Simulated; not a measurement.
# PtMg, a composed functional: a self-consistent calculation at fixed positions

Program: an electronic-structure code (development build), plane waves with its own PAW datasets. The cell is a known structure type with other elements put in, at an estimated volume, with no exact symmetry. It was generated, and needn't be a real material.

## Input

Lengths are in Å, energies in eV and positions fractional. Keys for the starting density, mixing and convergence are left out.

```yaml
crystal:
  lattice:
    - [3.14387062, 0.0471899, -0.01891958]
    - [0.0471899, 3.17686787, -0.11159421]
    - [-0.01891958, -0.11159421, 3.21668682]
  atoms:
    - { symbol: Pt, position: [0.513581, 0.530649, 0.490948] }
    - { symbol: Mg, position: [0.997898, 0.998117, 0.010926] }
kpoints:
  mp_grid: { grid: [6, 6, 6], shift: [0.5, 0.0, 0.0] }
magnetization:
  spin_polarized: false
scf:
  occupations: { method: fermi_dirac }
  lower_state_search: "off"
hamiltonian:
  pseudopotentials: { kind: paw }
  xc: { exchange: { rpw86: 0.57, slater: 0.43 }, correlation: lyp }
basis:
  ecutwfc: 420
```

## Result

- Free energy: -14311.6140 eV per cell, -7155.8070 eV per atom (its zero depends on the PAW datasets)
- Energy extrapolated to zero smearing: -14311.6005 eV per cell
- Valence electrons: 28
- k-points at the start of the run: 108
- Spin: not polarised

Electrons near each atom are the smooth valence density's integral over a sphere (radii in Å: Pt 1.40, Mg 1.40). The spheres may overlap, only waves up to 11 Å⁻¹ are summed, and the values aren't ionic charges.

| Atom | Electrons |
|---|---|
| Pt 1 | 16.98 |
| Mg 2 | 9.33 |

Long-wave Fourier components of the smooth valence density, as its integral over the cell times exp(-iG·r), in electrons:

| h k l | d, Å | Re | Im |
|---|---|---|---|
| 0 0 1 | 3.211 | -4.20 | -1.17 |
| 0 1 0 | 3.170 | -3.91 | 2.30 |
| 1 0 0 | 3.143 | -4.02 | 1.07 |
| 0 1 -1 | 2.338 | 14.1 | -1.50 |
| 1 1 0 | 2.265 | 13.6 | -1.97 |
| 1 0 -1 | 2.258 | 13.8 | -0.59 |
| 1 0 1 | 2.234 | 13.7 | -0.56 |
| 1 -1 0 | 2.200 | 13.5 | 0.80 |
| 0 1 1 | 2.181 | 13.3 | -1.33 |
| 1 1 -1 | 1.903 | 0.07 | 2.43 |
| 1 -1 1 | 1.851 | 0.04 | -1.26 |
| 1 1 1 | 1.803 | 0.28 | 0.90 |
| 1 -1 -1 | 1.781 | 0.24 | 0.11 |
| 0 0 2 | 1.605 | 8.76 | -0.22 |

This state isn't known to be the ground state.
